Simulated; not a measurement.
# Se8Ga4Cd2, PBE: a self-consistent calculation at fixed positions

Program: an electronic-structure code (development build), plane waves with its own PAW datasets. The cell is a slab in vacuum. It was generated, and needn't be a real material.

## Input

Lengths are in Å, energies in eV and positions fractional. Keys for the starting density, mixing and convergence are left out.

```yaml
crystal:
  lattice:
    - [7.004995, 0.0, 0.0]
    - [2.455395, 5.149279, 0.0]
    - [0.0, 0.0, 26.23019279]
  atoms:
    - { symbol: Se, position: [0.8933, 0.316214, 0.36565278] }
    - { symbol: Se, position: [0.302572, 0.070392, 0.55776256] }
    - { symbol: Se, position: [0.248496, 0.650774, 0.32405404] }
    - { symbol: Se, position: [0.709499, 0.372423, 0.50843468] }
    - { symbol: Se, position: [0.142045, 0.630156, 0.46289157] }
    - { symbol: Se, position: [0.504041, 0.451494, 0.64943143] }
    - { symbol: Se, position: [0.487559, 0.996274, 0.41072553] }
    - { symbol: Se, position: [0.941314, 0.783636, 0.59559172] }
    - { symbol: Ga, position: [0.585557, 0.72796, 0.33736071] }
    - { symbol: Ga, position: [0.008688, 0.46662, 0.52709508] }
    - { symbol: Ga, position: [0.162592, 0.399864, 0.40307492] }
    - { symbol: Ga, position: [0.586591, 0.167034, 0.58357282] }
    - { symbol: Cd, position: [0.42932, 0.763282, 0.4957529] }
    - { symbol: Cd, position: [0.802313, 0.609542, 0.67594596] }
kpoints:
  mp_grid: { grid: [3, 4, 1], shift: [0.0, 0.5, 0.0] }
magnetization:
  spin_polarized: false
scf:
  occupations: { method: fermi_dirac, width: 0.0128 }
  lower_state_search: "off"
hamiltonian:
  pseudopotentials: { kind: paw }
  xc: pbe
efield:
  axis: 3
  dipole_correction: true
basis:
  ecutwfc: 420
```

## Result

- Free energy: -75395.0039 eV per cell, -5385.3574 eV per atom (its zero depends on the PAW datasets)
- Energy extrapolated to zero smearing: -75395.0011 eV per cell
- Valence electrons: 220
- k-points at the start of the run: 6
- Spin: not polarised

Electrons near each atom are the smooth valence density's integral over a sphere (radii in Å: Se 1.40, Ga 1.40, Cd 1.40). The spheres may overlap, only waves up to 11 Å⁻¹ are summed, and the values aren't ionic charges.

| Atom | Electrons |
|---|---|
| Se 1 | 14.92 |
| Se 2 | 15.27 |
| Se 3 | 14.78 |
| Se 4 | 15.22 |
| Se 5 | 15.51 |
| Se 6 | 14.99 |
| Se 7 | 15.06 |
| Se 8 | 15.01 |
| Ga 9 | 11.81 |
| Ga 10 | 12.19 |
| Ga 11 | 12.55 |
| Ga 12 | 12.14 |
| Cd 13 | 19.16 |
| Cd 14 | 18.57 |

Long-wave Fourier components of the smooth valence density, as its integral over the cell times exp(-iG·r), in electrons:

| h k l | d, Å | Re | Im |
|---|---|---|---|
| 0 0 1 | 26.230 | -170 | -2.49 |
| 0 0 2 | 13.115 | 62.3 | 1.00 |
| 0 0 3 | 8.743 | 17.9 | 5.25 |
| 0 0 4 | 6.558 | -25.5 | -13.3 |
| 1 0 0 | 6.323 | -15.9 | -1.43 |
| 1 0 1 | 6.147 | -15.1 | 5.67 |
| 1 0 -1 | 6.147 | 39.6 | 8.72 |
| 1 0 2 | 5.696 | 24.5 | -15.1 |
| 1 0 -2 | 5.696 | -33.2 | -21.7 |
| 1 1 0 | 5.250 | -17.2 | -13.7 |
| 0 0 5 | 5.246 | -12.1 | 18.4 |
| 0 1 0 | 5.149 | -44.5 | 22.7 |
| 1 1 1 | 5.147 | 3.84 | 5.30 |
| 1 1 -1 | 5.147 | 26.2 | 13.8 |

This state isn't known to be the ground state.
